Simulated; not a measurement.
# NaBr, r2SCAN: a self-consistent calculation at fixed positions

Program: an electronic-structure code (development build), plane waves with its own PAW datasets. The cell is a known structure type with other elements put in, then strained and with its atoms displaced. It was generated, and needn't be a real material.

## Input

Lengths are in Å, energies in eV and positions fractional. Keys for the starting density, mixing and convergence are left out.

```yaml
crystal:
  lattice:
    - [-0.233534, 3.064836, 3.101773]
    - [2.881856, -0.114231, 2.98247]
    - [2.727745, 2.791422, 0.03988]
  atoms:
    - { symbol: Na, position: [0.052267, 0.994301, 0.977334] }
    - { symbol: Br, position: [0.492697, 0.460734, 0.547001] }
kpoints:
  mp_grid: { grid: [5, 5, 6], shift: [0.0, 0.5, 0.0] }
magnetization:
  spin_polarized: false
scf:
  occupations: { method: cold, width: 0.0438 }
  lower_state_search: "off"
hamiltonian:
  pseudopotentials: { kind: paw }
  xc: r2scan
basis:
  ecutwfc: 500
```

## Result

- Free energy: -4284.9907 eV per cell, -2142.4953 eV per atom (its zero depends on the PAW datasets)
- Energy extrapolated to zero smearing: -4284.9907 eV per cell
- Valence electrons: 16
- k-points at the start of the run: 76
- Spin: not polarised

Electrons near each atom are the smooth valence density's integral over a sphere (radii in Å: Na 1.40, Br 1.40). The spheres may overlap, only waves up to 11 Å⁻¹ are summed, and the values aren't ionic charges.

| Atom | Electrons |
|---|---|
| Na 1 | 8.24 |
| Br 2 | 6.15 |

Long-wave Fourier components of the smooth valence density, as the integral over the cell of the density times exp(-iG·r), in electrons:

| h k l | d, Å | Re | Im |
|---|---|---|---|
| 1 0 0 | 3.676 | 2.75 | -2.51 |
| 0 1 0 | 3.490 | 3.40 | -0.67 |
| 1 1 1 | 3.305 | 3.39 | -1.03 |
| 0 0 1 | 3.249 | 3.60 | 1.96 |
| 1 1 0 | 3.018 | 9.19 | -1.08 |
| 1 0 1 | 2.963 | 9.25 | -1.92 |
| 0 1 1 | 2.902 | 9.16 | 1.03 |
| 1 -1 0 | 2.223 | 6.57 | -2.29 |
| 2 1 1 | 2.170 | 6.14 | -2.56 |
| 1 0 -1 | 2.115 | 5.89 | -2.19 |
| 1 2 1 | 2.070 | 6.31 | -0.41 |
| 0 1 -1 | 2.063 | 6.19 | -0.13 |
| 1 1 2 | 1.951 | 5.85 | -0.23 |
| 2 0 1 | 1.886 | 3.97 | -2.43 |

This state isn't known to be the ground state.
